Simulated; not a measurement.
# Tl4Au2S6, PBE: a self-consistent calculation at fixed positions

Program: an electronic-structure code (development build), plane waves with its own PAW datasets. The cell is a known structure type with other elements put in, then strained and with its atoms displaced. It was generated, and needn't be a real material.

## Input

Lengths are in Å, energies in eV and positions fractional. Keys for the starting density, mixing and convergence are left out.

```yaml
crystal:
  lattice:
    - [7.84737, 0.008626, 0.02427]
    - [0.004103, 3.717533, 0.006721]
    - [-1.294159, 0.01673, 10.064999]
  atoms:
    - { symbol: Tl, position: [0.094477, 0.219056, 0.656889] }
    - { symbol: Tl, position: [0.920138, 0.761966, 0.343402] }
    - { symbol: Tl, position: [0.749409, 0.293267, 0.00173] }
    - { symbol: Tl, position: [0.261452, 0.734665, 0.005023] }
    - { symbol: Au, position: [0.408775, 0.254954, 0.330033] }
    - { symbol: Au, position: [0.602378, 0.784207, 0.676056] }
    - { symbol: S, position: [0.134999, 0.241941, 0.184756] }
    - { symbol: S, position: [0.866023, 0.719585, 0.798569] }
    - { symbol: S, position: [0.450262, 0.245853, 0.78176] }
    - { symbol: S, position: [0.551318, 0.820493, 0.212093] }
    - { symbol: S, position: [0.691892, 0.218964, 0.525196] }
    - { symbol: S, position: [0.314351, 0.772048, 0.491034] }
kpoints:
  mp_grid: { grid: [3, 5, 2], shift: [0.0, 0.5, 0.0] }
magnetization:
  spin_polarized: false
scf:
  occupations: { method: methfessel_paxton, width: 0.2926 }
  lower_state_search: "off"
hamiltonian:
  pseudopotentials: { kind: paw }
  xc: pbe
basis:
  ecutwfc: 420
```

## Result

- Free energy: -77487.0703 eV per cell, -6457.2559 eV per atom (its zero depends on the PAW datasets)
- Energy extrapolated to zero smearing: -77487.0693 eV per cell
- Valence electrons: 126
- k-points at the start of the run: 16
- Spin: not polarised

Electrons near each atom are the smooth valence density's integral over a sphere (radii in Å: Tl 1.40, Au 1.40, S 1.32). The spheres may overlap, only waves up to 11 Å⁻¹ are summed, and the values aren't ionic charges.

| Atom | Electrons |
|---|---|
| Tl 1 | 11.16 |
| Tl 2 | 11.15 |
| Tl 3 | 11.16 |
| Tl 4 | 11.18 |
| Au 5 | 17.80 |
| Au 6 | 17.95 |
| S 7 | 5.22 |
| S 8 | 5.30 |
| S 9 | 5.20 |
| S 10 | 5.21 |
| S 11 | 5.17 |
| S 12 | 5.11 |

Long-wave Fourier components of the smooth valence density, as its integral over the cell times exp(-iG·r), in electrons:

| h k l | d, Å | Re | Im |
|---|---|---|---|
| 0 0 1 | 10.069 | -10.7 | 0.62 |
| 1 0 0 | 7.786 | -16.8 | 0.20 |
| 1 0 -1 | 6.568 | 18.5 | 0.16 |
| 1 0 1 | 5.819 | -6.90 | -0.05 |
| 0 0 2 | 5.035 | -11.8 | -2.06 |
| 1 0 -2 | 4.490 | 3.62 | -0.73 |
| 1 0 2 | 4.006 | 9.80 | -1.60 |
| 2 0 0 | 3.893 | 0.10 | -0.04 |
| 2 0 -1 | 3.793 | -44.5 | 3.24 |
| 0 1 0 | 3.717 | 3.94 | -0.30 |
| 0 1 1 | 3.491 | -14.8 | 2.13 |
| 2 0 1 | 3.488 | 5.26 | -1.65 |
| 0 1 -1 | 3.483 | 2.87 | -1.33 |
| 1 1 0 | 3.358 | -9.99 | 0.84 |

This state isn't known to be the ground state.
